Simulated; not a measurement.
# Sc5Rh4Si6, r2SCAN: a self-consistent calculation at fixed positions

Program: an electronic-structure code (development build), plane waves with its own PAW datasets. The cell is a known structure type with other elements put in, then strained and with its atoms displaced. It was generated, and needn't be a real material.

## Input

Lengths are in Å, energies in eV and positions fractional. Keys for the starting density, mixing and convergence are left out.

```yaml
crystal:
  lattice:
    - [-2.178096, 4.704041, 6.587863]
    - [4.041038, -0.057534, -0.05388]
    - [2.041234, 4.906575, -6.774822]
  atoms:
    - { symbol: Sc, position: [0.001798, 0.003603, 0.00037] }
    - { symbol: Sc, position: [0.277914, 0.273017, 0.721363] }
    - { symbol: Sc, position: [0.727737, 0.734596, 0.268788] }
    - { symbol: Sc, position: [0.671294, 0.506103, 0.668919] }
    - { symbol: Sc, position: [0.327902, 0.477713, 0.328157] }
    - { symbol: Rh, position: [0.438711, 0.185468, 0.097999] }
    - { symbol: Rh, position: [0.900073, 0.167453, 0.569673] }
    - { symbol: Rh, position: [0.559545, 0.836046, 0.896163] }
    - { symbol: Rh, position: [0.093706, 0.819231, 0.435872] }
    - { symbol: Si, position: [0.731666, 0.370819, 0.021009] }
    - { symbol: Si, position: [0.979095, 0.352344, 0.268562] }
    - { symbol: Si, position: [0.269846, 0.671036, 0.976329] }
    - { symbol: Si, position: [0.016029, 0.646902, 0.733236] }
    - { symbol: Si, position: [0.412296, 0.916561, 0.584664] }
    - { symbol: Si, position: [0.593189, 0.094711, 0.405628] }
kpoints:
  mp_grid: { grid: [3, 5, 3], shift: [0.5, 0.0, 0.0] }
magnetization:
  spin_polarized: false
scf:
  occupations: { method: fermi_dirac, width: 0.0811 }
  lower_state_search: "off"
hamiltonian:
  pseudopotentials: { kind: paw }
  xc: r2scan
basis:
  ecutwfc: 500
```

## Result

- Free energy: -40213.4921 eV per cell, -2680.8995 eV per atom (its zero depends on the PAW datasets)
- Energy extrapolated to zero smearing: -40213.4016 eV per cell
- Valence electrons: 147
- k-points at the start of the run: 23
- Spin: not polarised

Electrons near each atom are the smooth valence density's integral over a sphere (radii in Å: Sc 1.40, Rh 1.40, Si 1.40). The spheres may overlap, only waves up to 11 Å⁻¹ are summed, and the values aren't ionic charges.

| Atom | Electrons |
|---|---|
| Sc 1 | 9.30 |
| Sc 2 | 9.55 |
| Sc 3 | 9.58 |
| Sc 4 | 9.54 |
| Sc 5 | 9.52 |
| Rh 6 | 16.38 |
| Rh 7 | 16.40 |
| Rh 8 | 16.37 |
| Rh 9 | 16.38 |
| Si 10 | 3.57 |
| Si 11 | 3.59 |
| Si 12 | 3.58 |
| Si 13 | 3.60 |
| Si 14 | 3.71 |
| Si 15 | 3.72 |

Long-wave Fourier components of the smooth valence density, as its integral over the cell times exp(-iG·r), in electrons:

| h k l | d, Å | Re | Im |
|---|---|---|---|
| 0 0 1 | 7.935 | -5.79 | 0.66 |
| 1 0 0 | 7.643 | -5.84 | 0.47 |
| 1 0 -1 | 6.649 | -22.0 | 0.17 |
| 1 0 1 | 4.801 | -33.7 | -0.65 |
| 1 0 -2 | 4.086 | 7.34 | -0.51 |
| 0 0 2 | 3.967 | 11.2 | -1.22 |
| 2 0 -1 | 3.965 | 9.30 | -0.54 |
| 1 -1 -1 | 3.894 | 14.6 | 1.35 |
| 0 1 0 | 3.835 | 12.7 | -1.01 |
| 2 0 0 | 3.821 | 13.6 | 0.95 |
| 1 -1 0 | 3.762 | 16.1 | -0.78 |
| 0 1 1 | 3.684 | 14.1 | 0.78 |
| 2 0 -2 | 3.324 | 3.52 | -1.82 |
| 2 -1 -1 | 3.289 | 3.70 | -0.40 |

This state isn't known to be the ground state.
